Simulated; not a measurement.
# Ce2Sn2Ni2, PBE with spin-orbit coupling: a self-consistent calculation at fixed positions

Program: an electronic-structure code (development build), plane waves with its own PAW datasets. The cell is a known structure type with other elements put in, at an estimated volume. It was generated, and needn't be a real material.

## Input

Lengths are in Å, energies in eV and positions fractional. Keys for the starting density, mixing and convergence are left out.

```yaml
crystal:
  lattice:
    - [2.283873, 3.955781, 0.0]
    - [-2.283873, 3.955781, 0.0]
    - [0.0, 0.0, 7.456045]
  atoms:
    - { symbol: Ce, position: [0.0, 0.0, 0.02326], spin: 1, spin_axis: [-0.3868, 0.24061, -0.89022] }
    - { symbol: Ce, position: [0.0, 0.0, 0.52326], spin: 1, spin_axis: [-0.08404, 0.98041, -0.17816] }
    - { symbol: Sn, position: [0.6667, 0.6666, 0.8014] }
    - { symbol: Sn, position: [0.3334, 0.3333, 0.3014] }
    - { symbol: Ni, position: [0.6667, 0.6666, 0.22], spin: 2, spin_axis: [0.87948, 0.23898, 0.41159] }
    - { symbol: Ni, position: [0.3334, 0.3333, 0.72], spin: 2, spin_axis: [0.45932, 0.64156, 0.61435] }
kpoints:
  mp_grid: { grid: [5, 5, 3], shift: [0.0, 0.0, 0.0] }
magnetization:
  noncollinear: true
  spin_orbit: true
scf:
  occupations: { method: fermi_dirac, width: 0.0168 }
hamiltonian:
  pseudopotentials: { kind: paw_fr }
  xc: pbe
basis:
  ecutwfc: 420
```

## Result

- Free energy: -36899.1423 eV per cell, -6149.8571 eV per atom (its zero depends on the PAW datasets)
- Energy extrapolated to zero smearing: -36899.1413 eV per cell
- Valence electrons: 88
- k-points at the start of the run: 75
- Spin: spinor wavefunctions
- Total spin moment of the cell: about (0.0, 0.0, 0.0) μB

Electrons near each atom are the smooth valence density's integral over a sphere (radii in Å: Ce 1.40, Sn 1.40, Ni 1.38). The spheres may overlap, only waves up to 11 Å⁻¹ are summed, and the values aren't ionic charges. The spin moments are the program's own, under a smooth weight round each atom that overlaps its neighbours', so an atom can show some of a neighbour's spin and they needn't add up to the total.

| Atom | Electrons | Spin moment (x, y, z), μB |
|---|---|---|
| Ce 1 | 9.32 | -0.04, -0.08, 0.00 |
| Ce 2 | 9.32 | 0.04, 0.08, 0.00 |
| Sn 3 | 12.44 | 0.00, 0.00, 0.00 |
| Sn 4 | 12.44 | 0.00, 0.00, 0.00 |
| Ni 5 | 17.47 | 0.00, -0.01, 0.00 |
| Ni 6 | 17.47 | 0.00, 0.00, 0.00 |

Long-wave Fourier components of the smooth valence density, as the integral over the cell of the density times exp(-iG·r), in electrons:

| h k l | d, Å | Re | Im |
|---|---|---|---|
| 0 1 0 | 3.956 | -12.0 | -0.01 |
| 1 0 0 | 3.956 | -12.0 | 0.01 |
| 1 1 0 | 3.956 | -12.0 | 0.00 |
| 0 0 2 | 3.728 | -31.2 | -2.95 |
| 0 1 1 | 3.494 | 9.64 | 9.84 |
| 0 1 -1 | 3.494 | -9.65 | 9.84 |
| 1 0 1 | 3.494 | 9.65 | 9.84 |
| 1 0 -1 | 3.494 | -9.64 | 9.84 |
| 1 1 1 | 3.494 | -9.65 | -9.84 |
| 1 1 -1 | 3.494 | 9.65 | -9.84 |
| 0 1 2 | 2.713 | 25.1 | -1.90 |
| 0 1 -2 | 2.713 | 25.1 | 1.92 |
| 1 0 2 | 2.713 | 25.1 | -1.92 |
| 1 0 -2 | 2.713 | 25.1 | 1.90 |

This state isn't known to be the ground state. An open f shell has many self-consistent states, and a run often ends in a higher one.
